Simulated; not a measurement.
# PdMn3N, r2SCAN: a self-consistent calculation at fixed positions

Program: an electronic-structure code (development build), plane waves with its own PAW datasets. The cell matches entry 1009045 of the Crystallography Open Database, at 0.992 times its volume per atom.

## Input

Lengths are in Å, energies in eV and positions fractional. Keys for the starting density, mixing and convergence are left out.

```yaml
crystal:
  lattice:
    - [3.968076, 0.0, 0.0]
    - [0.0, 3.968076, 0.0]
    - [0.0, 0.0, 3.968076]
  atoms:
    - { symbol: Pd, position: [0.0, 0.0, 0.0] }
    - { symbol: Mn, position: [0.0, 0.5, 0.5] }
    - { symbol: Mn, position: [0.5, 0.0, 0.5] }
    - { symbol: Mn, position: [0.5, 0.5, 0.0] }
    - { symbol: "N", position: [0.5, 0.5, 0.5] }
kpoints:
  mp_grid: { grid: [5, 5, 5], shift: [0.0, 0.0, 0.0] }
magnetization:
  spin_polarized: false
scf:
  occupations: { method: gaussian, width: 0.0191 }
  lower_state_search: "off"
hamiltonian:
  pseudopotentials: { kind: paw }
  xc: r2scan
basis:
  ecutwfc: 500
```

## Result

- Free energy: -19080.3626 eV per cell, -3816.0725 eV per atom (its zero depends on the PAW datasets)
- Energy extrapolated to zero smearing: -19080.3609 eV per cell
- Valence electrons: 68
- k-points at the start of the run: 10
- Spin: not polarised

Electrons near each atom are the smooth valence density's integral over a sphere (radii in Å: Pd 1.40, Mn 1.40, N 1.02). The spheres may overlap, only waves up to 11 Å⁻¹ are summed, and the values aren't ionic charges.

| Atom | Electrons |
|---|---|
| Pd 1 | 17.31 |
| Mn 2 | 14.73 |
| Mn 3 | 14.73 |
| Mn 4 | 14.73 |
| N 5 | 5.09 |

Long-wave Fourier components of the smooth valence density, as its integral over the cell times exp(-iG·r), in electrons:

| h k l | d, Å | Re | Im |
|---|---|---|---|
| 0 0 1 | 3.968 | -1.94 | 0.00 |
| 0 1 0 | 3.968 | -1.94 | 0.00 |
| 1 0 0 | 3.968 | -1.94 | 0.00 |
| 0 1 1 | 2.806 | 4.17 | 0.00 |
| 0 1 -1 | 2.806 | 4.17 | 0.00 |
| 1 0 1 | 2.806 | 4.17 | 0.00 |
| 1 0 -1 | 2.806 | 4.17 | 0.00 |
| 1 1 0 | 2.806 | 4.17 | 0.00 |
| 1 -1 0 | 2.806 | 4.17 | 0.00 |
| 1 1 1 | 2.291 | 31.7 | 0.00 |
| 1 1 -1 | 2.291 | 31.7 | 0.00 |
| 1 -1 1 | 2.291 | 31.7 | 0.00 |
| 1 -1 -1 | 2.291 | 31.7 | 0.00 |
| 0 0 2 | 1.984 | 31.6 | 0.00 |

This state isn't known to be the ground state.
